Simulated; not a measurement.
# B8Mo2Th2, r2SCAN: a self-consistent calculation at fixed positions

Program: an electronic-structure code (development build), plane waves with its own PAW datasets. The cell is strained, with displaced atoms. It was generated, and needn't be a real material.

## Input

Lengths are in Å, energies in eV and positions fractional. Keys for the starting density, mixing and convergence are left out.

```yaml
crystal:
  lattice:
    - [3.713488, 4.872301, 0.01816]
    - [3.712811, -4.871776, -0.010962]
    - [-0.003628, -0.011371, -3.765133]
  atoms:
    - { symbol: B, position: [0.355932, 0.400008, 0.552818] }
    - { symbol: B, position: [0.601151, 0.619656, 0.503851] }
    - { symbol: Mo, position: [0.162603, 0.195118, 0.988826] }
    - { symbol: Mo, position: [0.855244, 0.850487, 0.954446] }
    - { symbol: B, position: [0.083008, 0.901804, 0.532162] }
    - { symbol: B, position: [0.884776, 0.045833, 0.493525] }
    - { symbol: B, position: [0.36967, 0.093494, 0.508499] }
    - { symbol: B, position: [0.627069, 0.935471, 0.548381] }
    - { symbol: B, position: [0.098413, 0.386479, 0.444125] }
    - { symbol: B, position: [0.93559, 0.603643, 0.443506] }
    - { symbol: Th, position: [0.276663, 0.701926, 0.996908] }
    - { symbol: Th, position: [0.689645, 0.338982, 0.979699] }
kpoints:
  mp_grid: { grid: [3, 3, 5], shift: [0.5, 0.5, 0.0] }
magnetization:
  spin_polarized: false
scf:
  occupations: { method: fermi_dirac }
  lower_state_search: "off"
hamiltonian:
  pseudopotentials: { kind: paw }
  xc: r2scan
basis:
  ecutwfc: 500
```

## Result

- Free energy: -37679.9413 eV per cell, -3139.9951 eV per atom (its zero depends on the PAW datasets)
- Energy extrapolated to zero smearing: -37679.8713 eV per cell
- Valence electrons: 76
- k-points at the start of the run: 23
- Spin: not polarised

Electrons near each atom are the smooth valence density's integral over a sphere (radii in Å: B 1.15, Mo 1.40, Th 1.40). The spheres may overlap, only waves up to 11 Å⁻¹ are summed, and the values aren't ionic charges.

| Atom | Electrons |
|---|---|
| B 1 | 3.49 |
| B 2 | 3.06 |
| Mo 3 | 13.16 |
| Mo 4 | 13.32 |
| B 5 | 3.51 |
| B 6 | 3.57 |
| B 7 | 2.96 |
| B 8 | 3.23 |
| B 9 | 3.33 |
| B 10 | 3.08 |
| Th 11 | 8.79 |
| Th 12 | 8.72 |

Long-wave Fourier components of the smooth valence density, as its integral over the cell times exp(-iG·r), in electrons:

| h k l | d, Å | Re | Im |
|---|---|---|---|
| 1 0 0 | 5.907 | 10.1 | -1.85 |
| 0 1 0 | 5.906 | 4.78 | -0.17 |
| 1 -1 0 | 4.872 | 14.2 | 0.08 |
| 0 0 1 | 3.765 | 15.4 | 4.57 |
| 1 1 0 | 3.713 | -0.63 | 3.10 |
| 1 0 -1 | 3.182 | 7.71 | -0.80 |
| 0 1 1 | 3.178 | 2.02 | 1.25 |
| 0 1 -1 | 3.172 | 4.14 | -3.55 |
| 1 0 1 | 3.167 | 4.54 | -0.72 |
| 1 -1 -1 | 2.988 | 6.70 | -3.74 |
| 2 -1 0 | 2.976 | 12.7 | 1.55 |
| 1 -2 0 | 2.976 | 9.41 | 3.38 |
| 1 -1 1 | 2.970 | 7.17 | 2.67 |
| 2 0 0 | 2.953 | -9.24 | -0.88 |

This state isn't known to be the ground state.
